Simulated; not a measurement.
# TlAlS2, r2SCAN: a self-consistent calculation at fixed positions

Program: an electronic-structure code (development build), plane waves with its own PAW datasets. The cell is a known structure type with other elements put in, at an estimated volume. It was generated, and needn't be a real material.

## Input

Lengths are in Å, energies in eV and positions fractional. Keys for the starting density, mixing and convergence are left out.

```yaml
crystal:
  lattice:
    - [3.607775, 0.0, 0.0]
    - [-1.803888, 3.124426, 0.0]
    - [0.0, 0.0, 7.050623]
  atoms:
    - { symbol: Tl, position: [0.3333, 0.6667, 0.545] }
    - { symbol: Al, position: [0.0, 0.0, 0.0] }
    - { symbol: S, position: [0.3333, 0.6667, 0.186] }
    - { symbol: S, position: [0.6667, 0.3333, 0.814] }
kpoints:
  mp_grid: { grid: [6, 6, 3], shift: [0.0, 0.0, 0.0] }
magnetization:
  spin_polarized: false
scf:
  occupations: { method: fermi_dirac }
  lower_state_search: "off"
hamiltonian:
  pseudopotentials: { kind: paw }
  xc: r2scan
basis:
  ecutwfc: 500
```

## Result

- Free energy: -13813.2784 eV per cell, -3453.3196 eV per atom (its zero depends on the PAW datasets)
- Energy extrapolated to zero smearing: -13813.2743 eV per cell
- Valence electrons: 28
- k-points at the start of the run: 34
- Spin: not polarised

Electrons near each atom are the smooth valence density's integral over a sphere (radii in Å: Tl 1.40, Al 1.40, S 1.32). The spheres may overlap, only waves up to 11 Å⁻¹ are summed, and the values aren't ionic charges.

| Atom | Electrons |
|---|---|
| Tl 1 | 11.36 |
| Al 2 | 2.16 |
| S 3 | 5.50 |
| S 4 | 5.51 |

Long-wave Fourier components of the smooth valence density, as its integral over the cell times exp(-iG·r), in electrons:

| h k l | d, Å | Re | Im |
|---|---|---|---|
| 0 0 1 | 7.051 | -4.62 | 3.14 |
| 0 0 2 | 3.525 | 2.87 | -4.37 |
| 0 1 0 | 3.124 | -5.97 | 6.29 |
| 1 0 0 | 3.124 | -5.97 | -6.29 |
| 1 -1 0 | 3.124 | -5.98 | 6.28 |
| 0 1 1 | 2.857 | 4.83 | -6.40 |
| 0 1 -1 | 2.857 | 0.21 | -4.55 |
| 1 0 1 | 2.857 | 0.21 | 4.55 |
| 1 0 -1 | 2.857 | 4.83 | 6.40 |
| 1 -1 1 | 2.857 | 4.83 | -6.40 |
| 1 -1 -1 | 2.857 | 0.22 | -4.55 |
| 0 0 3 | 2.350 | -6.13 | 3.85 |
| 0 1 2 | 2.338 | 3.11 | 5.08 |
| 0 1 -2 | 2.338 | -5.33 | 2.33 |

This state isn't known to be the ground state.
